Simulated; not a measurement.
# CuAu3Pb2P4, revPBE: a self-consistent calculation at fixed positions

Program: an electronic-structure code (development build), plane waves with its own PAW datasets. The cell is a crystal's, with a point defect. It was generated, and needn't be a real material.

## Input

Lengths are in Å, energies in eV and positions fractional. Keys for the starting density, mixing and convergence are left out.

```yaml
crystal:
  lattice:
    - [3.253441, 0.002053, 0.005177]
    - [1.623114, -5.743724, -0.01368]
    - [-0.017944, -0.032098, -11.245123]
  atoms:
    - { symbol: Cu, position: [0.185082, 0.565615, 0.750602] }
    - { symbol: Au, position: [0.778825, 0.451778, 0.26255] }
    - { symbol: Au, position: [0.015167, 0.985421, 0.00388] }
    - { symbol: Au, position: [0.985371, 0.986663, 0.49555] }
    - { symbol: Pb, position: [0.48073, 0.070391, 0.750379] }
    - { symbol: Pb, position: [0.503968, 0.950781, 0.246035] }
    - { symbol: P, position: [0.218922, 0.589838, 0.959619] }
    - { symbol: P, position: [0.784394, 0.423152, 0.456834] }
    - { symbol: P, position: [0.793007, 0.397267, 0.038953] }
    - { symbol: P, position: [0.208218, 0.587773, 0.552771] }
kpoints:
  mp_grid: { grid: [6, 3, 2], shift: [0.5, 0.5, 0.0] }
magnetization:
  spin_polarized: false
scf:
  occupations: { method: fermi_dirac }
  lower_state_search: "off"
hamiltonian:
  pseudopotentials: { kind: paw }
  xc: revpbe
total_charge: 1
basis:
  ecutwfc: 420
```

## Result

- Free energy: -72986.0283 eV per cell, -7298.6028 eV per atom (its zero depends on the PAW datasets)
- Energy extrapolated to zero smearing: -72985.9784 eV per cell
- Valence electrons: 123
- k-points at the start of the run: 18
- Spin: not polarised

Electrons near each atom are the smooth valence density's integral over a sphere (radii in Å: Cu 1.40, Au 1.40, Pb 1.40, P 1.39). The spheres may overlap, only waves up to 11 Å⁻¹ are summed, and the values aren't ionic charges.

| Atom | Electrons |
|---|---|
| Cu 1 | 18.47 |
| Au 2 | 17.96 |
| Au 3 | 17.89 |
| Au 4 | 17.80 |
| Pb 5 | 11.84 |
| Pb 6 | 11.88 |
| P 7 | 4.95 |
| P 8 | 5.10 |
| P 9 | 4.91 |
| P 10 | 4.94 |

Long-wave Fourier components of the smooth valence density, as its integral over the cell times exp(-iG·r), in electrons:

| h k l | d, Å | Re | Im |
|---|---|---|---|
| 0 0 1 | 11.245 | -0.88 | -0.30 |
| 0 1 0 | 5.745 | 9.65 | 3.56 |
| 0 0 2 | 5.622 | -11.0 | 2.01 |
| 0 1 1 | 5.128 | -3.88 | -1.95 |
| 0 1 -1 | 5.104 | 7.11 | 2.36 |
| 0 1 2 | 4.030 | 32.1 | -1.18 |
| 0 1 -2 | 4.007 | 30.4 | 3.78 |
| 0 0 3 | 3.748 | 2.91 | -4.27 |
| 0 1 3 | 3.147 | -2.43 | -0.52 |
| 1 0 0 | 3.131 | 18.6 | -2.53 |
| 0 1 -3 | 3.131 | -4.52 | -1.56 |
| 1 1 0 | 3.129 | 13.3 | 5.17 |
| 1 0 -1 | 3.020 | -28.3 | -6.38 |
| 1 1 -1 | 3.016 | 32.6 | 0.70 |

This state isn't known to be the ground state.
